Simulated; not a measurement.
# Nb2MnBa3O9, PBE: a self-consistent calculation at fixed positions

Program: an electronic-structure code (development build), plane waves with its own PAW datasets. The cell matches entry 1528696 of the Crystallography Open Database, at 1.005 times its volume per atom.

## Input

Lengths are in Å, energies in eV and positions fractional. Keys for the starting density, mixing and convergence are left out.

```yaml
crystal:
  lattice:
    - [2.910803, 5.041646, 0.0]
    - [-2.910793, 5.041646, 0.0]
    - [0.0, 0.0, 7.154871]
  atoms:
    - { symbol: Nb, position: [0.3333, 0.3334, 0.174] }
    - { symbol: Nb, position: [0.6667, 0.6666, 0.826] }
    - { symbol: Mn, position: [0.0, 0.0, 0.5] }
    - { symbol: Ba, position: [0.0, 0.0, 0.0] }
    - { symbol: Ba, position: [0.3333, 0.3334, 0.6659] }
    - { symbol: Ba, position: [0.6667, 0.6666, 0.3341] }
    - { symbol: O, position: [0.5, 0.5, 0.0] }
    - { symbol: O, position: [0.0, 0.5, 0.0] }
    - { symbol: O, position: [0.5, 1.0, 0.0] }
    - { symbol: O, position: [0.1732, 0.1732, 0.3216] }
    - { symbol: O, position: [0.6536, 0.1732, 0.3216] }
    - { symbol: O, position: [0.1732, 0.6536, 0.3216] }
    - { symbol: O, position: [0.3464, 0.8268, 0.6784] }
    - { symbol: O, position: [0.8268, 0.8268, 0.6784] }
    - { symbol: O, position: [0.8268, 0.3464, 0.6784] }
kpoints:
  mp_grid: { grid: [4, 4, 3], shift: [0.0, 0.0, 0.0] }
magnetization:
  spin_polarized: false
scf:
  occupations: { method: fermi_dirac }
  lower_state_search: "off"
hamiltonian:
  pseudopotentials: { kind: paw }
  xc: pbe
basis:
  ecutwfc: 420
```

## Result

- Free energy: -35976.1300 eV per cell, -2398.4087 eV per atom (its zero depends on the PAW datasets)
- Energy extrapolated to zero smearing: -35976.0260 eV per cell
- Valence electrons: 125
- k-points at the start of the run: 17
- Spin: not polarised

Electrons near each atom are the smooth valence density's integral over a sphere (radii in Å: Nb 1.40, Mn 1.40, Ba 1.40, O 0.95). The spheres may overlap, only waves up to 11 Å⁻¹ are summed, and the values aren't ionic charges.

| Atom | Electrons |
|---|---|
| Nb 1 | 12.07 |
| Nb 2 | 12.07 |
| Mn 3 | 14.34 |
| Ba 4 | 7.39 |
| Ba 5 | 7.38 |
| Ba 6 | 7.38 |
| O 7 | 5.72 |
| O 8 | 5.72 |
| O 9 | 5.72 |
| O 10 | 5.70 |
| O 11 | 5.70 |
| O 12 | 5.70 |
| O 13 | 5.70 |
| O 14 | 5.70 |
| O 15 | 5.70 |

Long-wave Fourier components of the smooth valence density, as its integral over the cell times exp(-iG·r), in electrons:

| h k l | d, Å | Re | Im |
|---|---|---|---|
| 0 0 1 | 7.155 | -1.30 | 0.00 |
| 1 0 0 | 5.042 | 1.48 | 0.00 |
| 1 1 0 | 5.042 | 1.48 | 0.00 |
| 0 1 0 | 5.042 | 1.46 | 0.00 |
| 1 0 1 | 4.121 | -29.0 | 0.00 |
| 1 0 -1 | 4.121 | -0.46 | 0.00 |
| 1 1 1 | 4.121 | -0.46 | 0.00 |
| 1 1 -1 | 4.121 | -29.0 | 0.00 |
| 0 1 1 | 4.121 | -29.0 | 0.00 |
| 0 1 -1 | 4.121 | -0.46 | 0.00 |
| 0 0 2 | 3.577 | -1.29 | 0.00 |
| 1 0 2 | 2.918 | 4.96 | 0.00 |
| 1 0 -2 | 2.918 | 19.7 | 0.00 |
| 1 1 2 | 2.918 | 19.7 | 0.00 |

This state isn't known to be the ground state.
